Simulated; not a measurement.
# H2Sn2Ga2Ca2, BLYP: a self-consistent calculation at fixed positions

Program: an electronic-structure code (development build), plane waves with its own PAW datasets. The cell is strained, with displaced atoms. It was generated, and needn't be a real material.

## Input

Lengths are in Å, energies in eV and positions fractional. Keys for the starting density, mixing and convergence are left out.

```yaml
crystal:
  lattice:
    - [2.32245, 3.895694, -4.912303]
    - [-2.215143, 3.805308, -0.021735]
    - [2.32354, 3.839459, 4.869795]
  atoms:
    - { symbol: H, position: [0.38038, 0.67511, 0.333648] }
    - { symbol: H, position: [0.841632, 0.689349, 0.823135] }
    - { symbol: Sn, position: [0.42858, 0.318565, 0.911124] }
    - { symbol: Sn, position: [0.926204, 0.359017, 0.387564] }
    - { symbol: Ga, position: [0.021658, 0.647398, 0.652422] }
    - { symbol: Ga, position: [0.560406, 0.629031, 0.169599] }
    - { symbol: Ca, position: [0.987786, 0.968287, 0.984291] }
    - { symbol: Ca, position: [0.498903, 0.952532, 0.494001] }
kpoints:
  mp_grid: { grid: [3, 5, 3], shift: [0.0, 0.0, 0.0] }
magnetization:
  spin_polarized: false
scf:
  occupations: { method: tetrahedron }
  lower_state_search: "off"
hamiltonian:
  pseudopotentials: { kind: paw }
  xc: blyp
basis:
  ecutwfc: 420
```

## Result

- Free energy: -23346.1903 eV per cell, -2918.2738 eV per atom (its zero depends on the PAW datasets)
- Valence electrons: 76
- k-points at the start of the run: 23
- Spin: not polarised

Electrons near each atom are the smooth valence density's integral over a sphere (radii in Å: H 0.66, Sn 1.40, Ga 1.40, Ca 1.40). The spheres may overlap, only waves up to 11 Å⁻¹ are summed, and the values aren't ionic charges.

| Atom | Electrons |
|---|---|
| H 1 | 0.70 |
| H 2 | 0.68 |
| Sn 3 | 12.36 |
| Sn 4 | 12.46 |
| Ga 5 | 12.17 |
| Ga 6 | 12.31 |
| Ca 7 | 8.40 |
| Ca 8 | 8.42 |

Long-wave Fourier components of the smooth valence density, as its integral over the cell times exp(-iG·r), in electrons:

| h k l | d, Å | Re | Im |
|---|---|---|---|
| 1 0 0 | 6.165 | 0.41 | 3.63 |
| 0 0 1 | 6.133 | -0.11 | -1.57 |
| 1 0 -1 | 4.891 | -21.1 | -12.0 |
| 1 1 0 | 4.030 | -3.59 | -0.64 |
| 0 1 1 | 4.000 | 1.08 | -0.13 |
| 1 0 1 | 3.953 | -2.64 | 4.76 |
| 0 1 0 | 3.858 | -11.5 | 3.79 |
| 1 1 1 | 3.835 | -9.76 | 3.46 |
| 2 0 0 | 3.083 | 37.1 | 6.69 |
| 0 0 2 | 3.066 | 7.30 | 2.11 |
| 1 1 -1 | 3.038 | 39.8 | 13.8 |
| 2 1 0 | 3.035 | 11.7 | 5.17 |
| 1 -1 -1 | 3.020 | 15.0 | -1.45 |
| 2 0 -1 | 3.020 | 1.15 | -1.43 |

This state isn't known to be the ground state.
